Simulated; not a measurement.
# Ag3Sb3S6, a composed functional: a self-consistent calculation at fixed positions

Program: an electronic-structure code (development build), plane waves with its own PAW datasets. The cell is a known structure type with other elements put in, at an estimated volume. It was generated, and needn't be a real material.

## Input

Lengths are in Å, energies in eV and positions fractional. Keys for the starting density, mixing and convergence are left out.

```yaml
crystal:
  lattice:
    - [1.982421, 3.43365, 0.0]
    - [-1.982421, 3.43365, 0.0]
    - [0.0, 0.0, 18.567538]
  atoms:
    - { symbol: Ag, position: [0.0, 0.0, 0.0] }
    - { symbol: Ag, position: [0.33333, 0.33334, 0.672] }
    - { symbol: Ag, position: [0.66667, 0.66666, 0.328] }
    - { symbol: Sb, position: [0.0, 0.0, 0.5] }
    - { symbol: Sb, position: [0.33333, 0.33334, 0.163] }
    - { symbol: Sb, position: [0.66667, 0.66666, 0.837] }
    - { symbol: S, position: [0.0, 0.0, 0.253] }
    - { symbol: S, position: [0.0, 0.0, 0.747] }
    - { symbol: S, position: [0.33333, 0.33334, 0.926] }
    - { symbol: S, position: [0.66667, 0.66666, 0.074] }
    - { symbol: S, position: [0.33333, 0.33334, 0.406] }
    - { symbol: S, position: [0.66667, 0.66666, 0.594] }
kpoints:
  mp_grid: { grid: [5, 5, 1], shift: [0.0, 0.0, 0.0] }
magnetization:
  spin_polarized: false
scf:
  occupations: { method: fermi_dirac }
  lower_state_search: "off"
hamiltonian:
  pseudopotentials: { kind: paw }
  xc: { exchange: r2scan, correlation: pbe }
basis:
  ecutwfc: 500
```

## Result

- Free energy: -47743.9136 eV per cell, -3978.6595 eV per atom (its zero depends on the PAW datasets)
- Energy extrapolated to zero smearing: -47743.9052 eV per cell
- Valence electrons: 138
- k-points at the start of the run: 5
- Spin: not polarised

Electrons near each atom are the smooth valence density's integral over a sphere (radii in Å: Ag 1.40, Sb 1.40, S 1.32). The spheres may overlap, only waves up to 11 Å⁻¹ are summed, and the values aren't ionic charges.

| Atom | Electrons |
|---|---|
| Ag 1 | 18.02 |
| Ag 2 | 17.98 |
| Ag 3 | 17.98 |
| Sb 4 | 12.71 |
| Sb 5 | 12.76 |
| Sb 6 | 12.76 |
| S 7 | 5.31 |
| S 8 | 5.31 |
| S 9 | 5.33 |
| S 10 | 5.33 |
| S 11 | 5.27 |
| S 12 | 5.27 |

Long-wave Fourier components of the smooth valence density, as the integral over the cell of the density times exp(-iG·r), in electrons:

| h k l | d, Å | Re | Im |
|---|---|---|---|
| 0 0 1 | 18.567 | 2.20 | 0.00 |
| 0 0 2 | 9.284 | -1.18 | 0.00 |
| 0 0 3 | 6.189 | 17.1 | 0.00 |
| 0 0 4 | 4.642 | 2.00 | 0.00 |
| 0 0 5 | 3.713 | -4.58 | 0.00 |
| 0 1 1 | 3.376 | 11.4 | 0.00 |
| 0 1 -1 | 3.376 | -0.91 | 0.00 |
| 1 0 1 | 3.376 | 11.4 | 0.00 |
| 1 0 -1 | 3.376 | -0.91 | 0.00 |
| 1 1 1 | 3.376 | -0.91 | 0.00 |
| 1 1 -1 | 3.376 | 11.4 | 0.00 |
| 0 1 2 | 3.220 | 0.88 | 0.00 |
| 0 1 -2 | 3.220 | 49.9 | 0.00 |
| 1 0 2 | 3.220 | 0.88 | 0.00 |

This state isn't known to be the ground state.
